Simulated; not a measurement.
# S4SnCdCu2, PBEsol with spin-orbit coupling: a self-consistent calculation at fixed positions

Program: an electronic-structure code (development build), plane waves with its own PAW datasets. The cell is a known structure type with other elements put in, at an estimated volume. It was generated, and needn't be a real material.

## Input

Lengths are in Å, energies in eV and positions fractional. Keys for the starting density, mixing and convergence are left out.

```yaml
crystal:
  lattice:
    - [0.0, 5.632608, 0.0]
    - [5.632608, 0.0, 0.0]
    - [2.816304, 2.816304, -5.5054]
  atoms:
    - { symbol: S, position: [0.39975, 0.39975, 0.7247] }
    - { symbol: S, position: [0.60025, 0.12445, 0.2753] }
    - { symbol: S, position: [0.87555, 0.87555, 0.7247] }
    - { symbol: S, position: [0.12445, 0.60025, 0.2753] }
    - { symbol: Sn, position: [0.5, 0.5, 0.0] }
    - { symbol: Cd, position: [0.0, 0.0, 0.0] }
    - { symbol: Cu, position: [0.75, 0.25, 0.5] }
    - { symbol: Cu, position: [0.25, 0.75, 0.5] }
kpoints:
  mp_grid: { grid: [4, 4, 3], shift: [0.5, 0.5, 0.5] }
magnetization:
  noncollinear: true
  spin_orbit: true
scf:
  occupations: { method: fermi_dirac, width: 0.0189 }
hamiltonian:
  pseudopotentials: { kind: paw_fr }
  xc: pbesol
basis:
  ecutwfc: 420
```

## Result

- Free energy: -30859.7203 eV per cell, -3857.4650 eV per atom (its zero depends on the PAW datasets)
- Energy extrapolated to zero smearing: -30859.7203 eV per cell
- Valence electrons: 96
- k-points at the start of the run: 16
- Spin: spinor wavefunctions, with every site's spin moment under 0.01 μB

Electrons near each atom are the smooth valence density's integral over a sphere (radii in Å: S 1.32, Sn 1.40, Cd 1.40, Cu 1.40). The spheres may overlap, only waves up to 11 Å⁻¹ are summed, and the values aren't ionic charges.

| Atom | Electrons |
|---|---|
| S 1 | 5.38 |
| S 2 | 5.37 |
| S 3 | 5.37 |
| S 4 | 5.37 |
| Sn 5 | 12.36 |
| Cd 6 | 18.69 |
| Cu 7 | 18.61 |
| Cu 8 | 18.61 |

Long-wave Fourier components of the smooth valence density, as its integral over the cell times exp(-iG·r), in electrons:

| h k l | d, Å | Re | Im |
|---|---|---|---|
| 0 0 1 | 5.505 | -8.84 | 0.00 |
| 0 1 0 | 5.015 | 5.06 | 0.00 |
| 0 1 1 | 5.015 | 5.07 | 0.00 |
| 1 0 0 | 5.015 | 5.06 | 0.00 |
| 1 0 1 | 5.015 | 5.07 | 0.00 |
| 1 1 1 | 3.983 | -6.80 | 0.00 |
| 1 -1 0 | 3.983 | -6.80 | 0.00 |
| 1 1 0 | 3.227 | 52.6 | 11.5 |
| 1 1 2 | 3.227 | 52.6 | -11.5 |
| 1 -1 1 | 3.227 | 52.6 | 11.5 |
| 1 -1 -1 | 3.227 | 52.6 | -11.5 |
| 0 1 2 | 3.075 | 6.17 | 0.00 |
| 0 1 -1 | 3.075 | 6.17 | 0.00 |
| 1 0 2 | 3.075 | 6.17 | 0.00 |

This state isn't known to be the ground state.
